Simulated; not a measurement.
# Br3C, PBE: a self-consistent calculation at fixed positions

Program: an electronic-structure code (development build), plane waves with its own PAW datasets. The cell is a crystal's, with a point defect. It was generated, and needn't be a real material.

## Input

Lengths are in Å, energies in eV and positions fractional. Keys for the starting density, mixing and convergence are left out.

```yaml
crystal:
  lattice:
    - [4.721282, -0.058317, -0.006861]
    - [-0.058317, 4.753891, -0.006295]
    - [-0.006861, -0.006295, 4.966135]
  atoms:
    - { symbol: Br, position: [0.000434, 0.500581, 0.490753] }
    - { symbol: Br, position: [0.509545, 0.008534, 0.498587] }
    - { symbol: Br, position: [0.483848, 0.497648, 0.01006] }
    - { symbol: C, position: [0.495249, 0.506524, 0.48175] }
kpoints:
  mp_grid: { grid: [4, 4, 4], shift: [0.5, 0.5, 0.0] }
magnetization:
  spin_polarized: false
scf:
  occupations: { method: gaussian, width: 0.023 }
  lower_state_search: "off"
hamiltonian:
  pseudopotentials: { kind: paw }
  xc: pbe
basis:
  ecutwfc: 420
```

## Result

- Free energy: -8595.7142 eV per cell, -2148.9286 eV per atom (its zero depends on the PAW datasets)
- Energy extrapolated to zero smearing: -8595.7141 eV per cell
- Valence electrons: 25
- k-points at the start of the run: 32
- Spin: not polarised

Electrons near each atom are the smooth valence density's integral over a sphere (radii in Å: Br 1.40, C 1.06). The spheres may overlap, only waves up to 11 Å⁻¹ are summed, and the values aren't ionic charges.

| Atom | Electrons |
|---|---|
| Br 1 | 5.90 |
| Br 2 | 5.89 |
| Br 3 | 5.90 |
| C 4 | 3.17 |

Long-wave Fourier components of the smooth valence density, as its integral over the cell times exp(-iG·r), in electrons:

| h k l | d, Å | Re | Im |
|---|---|---|---|
| 0 0 1 | 4.966 | -7.94 | -1.00 |
| 0 1 0 | 4.753 | -7.84 | -0.19 |
| 1 0 0 | 4.720 | -7.77 | -0.30 |
| 0 1 -1 | 3.438 | -1.10 | -0.65 |
| 0 1 1 | 3.429 | -1.08 | 0.69 |
| 1 0 -1 | 3.426 | -1.03 | -0.81 |
| 1 0 1 | 3.416 | -1.09 | -0.14 |
| 1 -1 0 | 3.391 | -1.05 | 0.48 |
| 1 1 0 | 3.309 | -0.97 | 0.74 |
| 1 -1 -1 | 2.801 | 5.25 | 0.28 |
| 1 -1 1 | 2.800 | 5.31 | -0.16 |
| 1 1 -1 | 2.758 | 5.03 | 0.23 |
| 1 1 1 | 2.749 | 5.03 | -0.20 |
| 0 0 2 | 2.483 | 6.96 | 0.35 |

This state isn't known to be the ground state.
